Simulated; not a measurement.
# Ca3Lu, HSE06: a self-consistent calculation at fixed positions

Program: an electronic-structure code (development build), plane waves with its own PAW datasets. The cell is a known structure type with other elements put in, at an estimated volume. It was generated, and needn't be a real material.

## Input

Lengths are in Å, energies in eV and positions fractional. Keys for the starting density, mixing and convergence are left out.

```yaml
crystal:
  lattice:
    - [4.518448, 0.0, 0.0]
    - [0.0, 4.518448, 0.0]
    - [0.0, 0.0, 4.518448]
  atoms:
    - { symbol: Ca, position: [0.0, 0.5, 0.5] }
    - { symbol: Ca, position: [0.5, 0.0, 0.5] }
    - { symbol: Ca, position: [0.5, 0.5, 0.0] }
    - { symbol: Lu, position: [0.0, 0.0, 0.0] }
kpoints:
  mp_grid: { grid: [2, 2, 2], shift: [0, 0, 0] }
magnetization:
  spin_polarized: false
scf:
  occupations: { method: gaussian, width: 0.0738 }
hamiltonian:
  pseudopotentials: { kind: paw }
  xc: hse06
basis:
  ecutwfc: 420
```

## Result

The hybrid ran on the mesh above. Its free energy and density were then corrected to a 4×4×4 mesh, by adding the change that a PBE run showed between the two meshes.

- Free energy: -20180.4535 eV per cell, -5045.1134 eV per atom (its zero depends on the PAW datasets)
- Valence electrons: 55
- k-points at the start of the run: 4
- Spin: not polarised

Electrons near each atom are the smooth valence density's integral over a sphere (radii in Å: Ca 1.40, Lu 1.40). The spheres may overlap, only waves up to 11 Å⁻¹ are summed, and the values aren't ionic charges.

| Atom | Electrons |
|---|---|
| Ca 1 | 8.75 |
| Ca 2 | 8.75 |
| Ca 3 | 8.75 |
| Lu 4 | 23.07 |

Long-wave Fourier components of the smooth valence density, as its integral over the cell times exp(-iG·r), in electrons:

| h k l | d, Å | Re | Im |
|---|---|---|---|
| 0 0 1 | 4.518 | 13.3 | 0.00 |
| 0 1 0 | 4.518 | 13.3 | 0.00 |
| 1 0 0 | 4.518 | 13.3 | 0.00 |
| 0 1 1 | 3.195 | 11.9 | 0.00 |
| 0 1 -1 | 3.195 | 11.9 | 0.00 |
| 1 0 1 | 3.195 | 11.9 | 0.00 |
| 1 0 -1 | 3.195 | 11.9 | 0.00 |
| 1 1 0 | 3.195 | 11.9 | 0.00 |
| 1 -1 0 | 3.195 | 11.9 | 0.00 |
| 1 1 1 | 2.609 | 30.3 | 0.00 |
| 1 1 -1 | 2.609 | 30.3 | 0.00 |
| 1 -1 1 | 2.609 | 30.3 | 0.00 |
| 1 -1 -1 | 2.609 | 30.3 | 0.00 |
| 0 0 2 | 2.259 | 27.0 | 0.00 |

This state isn't known to be the ground state.
